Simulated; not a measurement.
# In2Sb4S8Br2, a composed functional: a self-consistent calculation at fixed positions

Program: an electronic-structure code (development build), plane waves with its own PAW datasets. The cell is a known structure type with other elements put in, at an estimated volume, with no exact symmetry. It was generated, and needn't be a real material.

## Input

Lengths are in Å, energies in eV and positions fractional. Keys for the starting density, mixing and convergence are left out.

```yaml
crystal:
  lattice:
    - [0.02053899, 3.81586791, 0.02925744]
    - [9.94174313, -1.85435026, -0.06086926]
    - [-4.29585023, 1.80743746, -10.07203526]
  atoms:
    - { symbol: In, position: [0.340967, 0.102209, 0.433429] }
    - { symbol: In, position: [0.674988, 0.898061, 0.566727] }
    - { symbol: Sb, position: [0.038694, 0.310481, 0.213687] }
    - { symbol: Sb, position: [0.977907, 0.698669, 0.7835] }
    - { symbol: Sb, position: [0.700138, 0.324775, 0.907166] }
    - { symbol: Sb, position: [0.28587, 0.683016, 0.088956] }
    - { symbol: S, position: [0.207739, 0.08371, 0.653801] }
    - { symbol: S, position: [0.784359, 0.921819, 0.344003] }
    - { symbol: S, position: [0.299086, 0.503884, 0.874975] }
    - { symbol: S, position: [0.679051, 0.486034, 0.127321] }
    - { symbol: S, position: [0.104896, 0.173475, 0.975292] }
    - { symbol: S, position: [0.912807, 0.820766, 0.019072] }
    - { symbol: S, position: [0.456259, 0.132382, 0.210793] }
    - { symbol: S, position: [0.528587, 0.862532, 0.781426] }
    - { symbol: Br, position: [0.909567, 0.330195, 0.526592] }
    - { symbol: Br, position: [0.114403, 0.669294, 0.466551] }
kpoints:
  mp_grid: { grid: [5, 2, 2], shift: [0.0, 0.0, 0.5] }
magnetization:
  spin_polarized: false
scf:
  occupations: { method: cold, width: 0.0956 }
  lower_state_search: "off"
hamiltonian:
  pseudopotentials: { kind: paw }
  xc: { exchange: r2scan, correlation: pbesol }
basis:
  ecutwfc: 500
```

## Result

- Free energy: -50150.4946 eV per cell, -3134.4059 eV per atom (its zero depends on the PAW datasets)
- Energy extrapolated to zero smearing: -50150.4946 eV per cell
- Valence electrons: 148
- k-points at the start of the run: 10
- Spin: not polarised

Electrons near each atom are the smooth valence density's integral over a sphere (radii in Å: In 1.40, Sb 1.40, S 1.32, Br 1.40). The spheres may overlap, only waves up to 11 Å⁻¹ are summed, and the values aren't ionic charges.

| Atom | Electrons |
|---|---|
| In 1 | 11.41 |
| In 2 | 11.39 |
| Sb 3 | 12.94 |
| Sb 4 | 13.02 |
| Sb 5 | 13.01 |
| Sb 6 | 13.00 |
| S 7 | 5.42 |
| S 8 | 5.42 |
| S 9 | 5.49 |
| S 10 | 5.47 |
| S 11 | 5.36 |
| S 12 | 5.42 |
| S 13 | 5.34 |
| S 14 | 5.42 |
| Br 15 | 6.13 |
| Br 16 | 6.13 |

Long-wave Fourier components of the smooth valence density, as its integral over the cell times exp(-iG·r), in electrons:

| h k l | d, Å | Re | Im |
|---|---|---|---|
| 0 0 1 | 10.106 | 9.77 | 0.20 |
| 0 1 0 | 9.171 | 2.45 | 0.15 |
| 0 1 -1 | 8.670 | -11.9 | -0.22 |
| 0 1 1 | 5.768 | -43.6 | 0.37 |
| 0 1 -2 | 5.399 | -5.33 | 0.45 |
| 0 0 2 | 5.053 | 8.82 | 0.13 |
| 0 2 -1 | 4.963 | -13.1 | 1.93 |
| 0 2 0 | 4.585 | -24.4 | 1.76 |
| 0 2 -2 | 4.335 | 3.58 | -1.46 |
| 0 1 2 | 3.840 | 15.1 | -0.44 |
| 1 0 0 | 3.740 | 10.3 | -2.10 |
| 1 -1 1 | 3.713 | 8.01 | -1.38 |
| 0 2 1 | 3.673 | -20.2 | -0.04 |
| 0 1 -3 | 3.654 | -18.3 | 2.08 |

This state isn't known to be the ground state.
